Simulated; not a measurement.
# C3H8, PBE: a self-consistent calculation at fixed positions

Program: an electronic-structure code (development build), plane waves with its own PAW datasets. The system is an isolated atom, molecule or cluster in a periodic box.

## Input

Lengths are in Å, energies in eV and positions fractional. Keys for the starting density, mixing and convergence are left out.

```yaml
crystal:
  lattice:
    - [14.282482, 0.0, 0.0]
    - [0.0, 12.947716, 0.0]
    - [0.0, 0.0, 13.624289]
  atoms:
    - { symbol: C, position: [0.446451774, 0.520904304, 0.553624494] }
    - { symbol: C, position: [0.487173149, 0.492605874, 0.45536692] }
    - { symbol: C, position: [0.5933477, 0.497293798, 0.461774251] }
    - { symbol: H, position: [0.483375202, 0.585728538, 0.582542953] }
    - { symbol: H, position: [0.37555583, 0.541385281, 0.545658914] }
    - { symbol: H, position: [0.454126609, 0.457848864, 0.60630099] }
    - { symbol: H, position: [0.467105947, 0.414271462, 0.438820033] }
    - { symbol: H, position: [0.462716387, 0.543968846, 0.402420098] }
    - { symbol: H, position: [0.617763086, 0.446923421, 0.516507744] }
    - { symbol: H, position: [0.615939388, 0.574488984, 0.476865764] }
    - { symbol: H, position: [0.62444417, 0.474390394, 0.39369901] }
kpoints:
  mp_grid: { grid: [1, 1, 1], shift: [0.0, 0.0, 0.0] }
magnetization:
  spin_polarized: false
scf:
  occupations: { method: gaussian, width: 0.0533 }
  lower_state_search: "off"
hamiltonian:
  pseudopotentials: { kind: paw }
  xc: pbe
basis:
  ecutwfc: 420
```

## Result

- Free energy: -881.7972 eV per cell, -80.1634 eV per atom (its zero depends on the PAW datasets)
- Energy extrapolated to zero smearing: -881.7972 eV per cell
- Valence electrons: 20
- k-points at the start of the run: 1
- Spin: not polarised

Electrons near each atom are the smooth valence density's integral over a sphere (radii in Å: C 1.06, H 0.66). The spheres may overlap, only waves up to 11 Å⁻¹ are summed, and the values aren't ionic charges.

| Atom | Electrons |
|---|---|
| C 1 | 4.74 |
| C 2 | 4.77 |
| C 3 | 4.74 |
| H 4 | 0.91 |
| H 5 | 0.93 |
| H 6 | 0.88 |
| H 7 | 0.90 |
| H 8 | 0.95 |
| H 9 | 0.93 |
| H 10 | 0.91 |
| H 11 | 0.91 |

Long-wave Fourier components of the smooth valence density, as its integral over the cell times exp(-iG·r), in electrons:

| h k l | d, Å | Re | Im |
|---|---|---|---|
| 1 0 0 | 14.283 | -17.5 | 1.06 |
| 0 0 1 | 13.624 | -18.2 | -0.92 |
| 0 1 0 | 12.948 | -18.9 | 0.49 |
| 1 0 1 | 9.858 | 17.4 | -0.35 |
| 1 0 -1 | 9.858 | 14.4 | -1.78 |
| 1 1 0 | 9.593 | 16.9 | -1.44 |
| 1 -1 0 | 9.593 | 16.2 | -0.60 |
| 0 1 1 | 9.386 | 16.8 | 0.46 |
| 0 1 -1 | 9.386 | 17.6 | -1.37 |
| 1 1 1 | 7.843 | -16.4 | 0.76 |
| 1 1 -1 | 7.843 | -14.3 | 2.03 |
| 1 -1 1 | 7.843 | -16.6 | -0.17 |
| 1 -1 -1 | 7.843 | -12.9 | 1.43 |
| 2 0 0 | 7.141 | 11.4 | -0.84 |

This state isn't known to be the ground state.
